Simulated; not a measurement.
# V2Rb2Br6, PBE: a self-consistent calculation at fixed positions

Program: an electronic-structure code (development build), plane waves with its own PAW datasets. The cell matches entry 1530069 of the Crystallography Open Database, at 0.975 times its volume per atom.

## Input

Lengths are in Å, energies in eV and positions fractional. Keys for the starting density, mixing and convergence are left out.

```yaml
crystal:
  lattice:
    - [7.345567, 0.0, 0.0]
    - [-3.672783, 6.361451, 0.0]
    - [0.0, 0.0, 6.227073]
  atoms:
    - { symbol: V, position: [0.0, 0.0, 0.0] }
    - { symbol: V, position: [0.0, 0.0, 0.5] }
    - { symbol: Rb, position: [0.3333, 0.6667, 0.75] }
    - { symbol: Rb, position: [0.6666, 0.3333, 0.25] }
    - { symbol: Br, position: [0.1666, 0.3332, 0.25] }
    - { symbol: Br, position: [0.8334, 0.1666, 0.75] }
    - { symbol: Br, position: [0.6668, 0.8334, 0.25] }
    - { symbol: Br, position: [0.8334, 0.6668, 0.75] }
    - { symbol: Br, position: [0.1666, 0.8334, 0.25] }
    - { symbol: Br, position: [0.3332, 0.1666, 0.75] }
kpoints:
  mp_grid: { grid: [3, 3, 3], shift: [0.0, 0.0, 0.5] }
magnetization:
  spin_polarized: false
scf:
  occupations: { method: fermi_dirac }
  lower_state_search: "off"
hamiltonian:
  pseudopotentials: { kind: paw }
  xc: pbe
basis:
  ecutwfc: 420
```

## Result

- Free energy: -29068.6999 eV per cell, -2906.8700 eV per atom (its zero depends on the PAW datasets)
- Energy extrapolated to zero smearing: -29068.4036 eV per cell
- Valence electrons: 86
- k-points at the start of the run: 8
- Spin: not polarised

Electrons near each atom are the smooth valence density's integral over a sphere (radii in Å: V 1.40, Rb 1.40, Br 1.40). The spheres may overlap, only waves up to 11 Å⁻¹ are summed, and the values aren't ionic charges.

| Atom | Electrons |
|---|---|
| V 1 | 11.96 |
| V 2 | 11.96 |
| Rb 3 | 7.44 |
| Rb 4 | 7.44 |
| Br 5 | 6.13 |
| Br 6 | 6.13 |
| Br 7 | 6.13 |
| Br 8 | 6.13 |
| Br 9 | 6.13 |
| Br 10 | 6.13 |

Long-wave Fourier components of the smooth valence density, as its integral over the cell times exp(-iG·r), in electrons:

| h k l | d, Å | Re | Im |
|---|---|---|---|
| 0 1 0 | 6.362 | 21.6 | 0.00 |
| 1 0 0 | 6.361 | 21.6 | 0.00 |
| 1 -1 0 | 6.361 | 21.6 | 0.00 |
| 0 1 1 | 4.450 | -2.25 | 0.00 |
| 0 1 -1 | 4.450 | 2.25 | 0.00 |
| 1 0 1 | 4.450 | 2.25 | 0.00 |
| 1 0 -1 | 4.450 | -2.25 | 0.00 |
| 1 -1 1 | 4.450 | -2.25 | 0.00 |
| 1 -1 -1 | 4.450 | 2.25 | 0.00 |
| 1 1 0 | 3.673 | 21.3 | 0.00 |
| 1 -2 0 | 3.673 | 21.3 | 0.00 |
| 2 -1 0 | 3.673 | 21.3 | 0.01 |
| 0 2 0 | 3.181 | 3.40 | 0.00 |
| 2 0 0 | 3.181 | 3.40 | 0.00 |

This state isn't known to be the ground state.
